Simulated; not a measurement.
# KCeS2Nd2Pd2P2, PBE +U: a self-consistent calculation at fixed positions

Program: an electronic-structure code (development build), plane waves with its own PAW datasets. The cell is a stack of two films. It was generated, and needn't be a real material.

## Input

Lengths are in Å, energies in eV and positions fractional. Keys for the starting density, mixing and convergence are left out.

```yaml
crystal:
  lattice:
    - [4.0796, 0.016355, -0.01993]
    - [2.053962, 3.712469, 0.005546]
    - [-0.075048, 0.067446, 15.517489]
  atoms:
    - { symbol: K, position: [0.029645, 0.210425, 0.060078] }
    - { symbol: Ce, position: [0.347663, 0.554297, 0.299108] }
    - { symbol: S, position: [0.052306, 0.214682, 0.398835] }
    - { symbol: S, position: [0.680037, 0.878176, 0.196621] }
    - { symbol: Nd, position: [0.519307, 0.614298, 0.89515] }
    - { symbol: Nd, position: [0.577697, 0.596502, 0.660703] }
    - { symbol: Pd, position: [0.237462, 0.232481, 0.530304] }
    - { symbol: Pd, position: [0.870894, 0.96842, 0.780515] }
    - { symbol: P, position: [0.903278, 0.94155, 0.542009] }
    - { symbol: P, position: [0.175151, 0.295936, 0.77196] }
kpoints:
  mp_grid: { grid: [5, 5, 2], shift: [0.0, 0.5, 0.0] }
magnetization:
  spin_polarized: false
scf:
  occupations: { method: fermi_dirac }
hamiltonian:
  pseudopotentials: { kind: paw }
  xc: pbe
  hubbard:
    projectors: all-electron-ortho-atomic
    sites:
      - { species: Ce, l: f, u_eff: 2.65 }
      - { species: Nd, l: f, u_eff: 4.75 }
basis:
  ecutwfc: 420
```

## Result

- Free energy: -40036.8147 eV per cell, -4003.6815 eV per atom (its zero depends on the PAW datasets)
- Energy extrapolated to zero smearing: -40036.5988 eV per cell
- Valence electrons: 107
- k-points at the start of the run: 26
- Spin: not polarised

Electrons near each atom are the smooth valence density's integral over a sphere (radii in Å: K 1.40, Ce 1.40, S 1.32, Nd 1.40, Pd 1.40, P 1.39). The spheres may overlap, only waves up to 11 Å⁻¹ are summed, and the values aren't ionic charges.

| Atom | Electrons |
|---|---|
| K 1 | 7.88 |
| Ce 2 | 9.24 |
| S 3 | 5.56 |
| S 4 | 5.35 |
| Nd 5 | 11.65 |
| Nd 6 | 11.62 |
| Pd 7 | 17.69 |
| Pd 8 | 17.64 |
| P 9 | 4.71 |
| P 10 | 4.91 |

Eigenvalues of the Hubbard occupation matrices (for one spin):

- Ce 2 4f: 0.01 0.01 0.01 0.02 0.04 0.04 0.39
- Nd 5 4f: 0.00 0.00 0.00 0.01 0.01 0.79 0.98
- Nd 6 4f: 0.00 0.01 0.01 0.01 0.01 0.63 0.97

Long-wave Fourier components of the smooth valence density, as its integral over the cell times exp(-iG·r), in electrons:

| h k l | d, Å | Re | Im |
|---|---|---|---|
| 0 0 1 | 15.517 | -12.7 | 23.3 |
| 0 0 2 | 7.758 | -7.81 | 2.00 |
| 0 0 3 | 5.172 | -11.9 | 2.22 |
| 0 0 4 | 3.879 | 10.6 | -18.4 |
| 0 1 0 | 3.704 | 2.44 | -6.75 |
| 0 1 1 | 3.610 | -4.19 | 17.1 |
| 0 1 -1 | 3.596 | 5.64 | 6.05 |
| 1 1 0 | 3.585 | 3.49 | -7.29 |
| 1 0 0 | 3.562 | 2.36 | -3.38 |
| 1 1 -1 | 3.497 | 13.4 | -8.82 |
| 1 1 1 | 3.490 | 11.8 | 5.75 |
| 1 0 -1 | 3.481 | 11.0 | 13.4 |
| 1 0 1 | 3.462 | -11.4 | 14.4 |
| 0 1 2 | 3.354 | -8.95 | -21.4 |

This state isn't known to be the ground state.
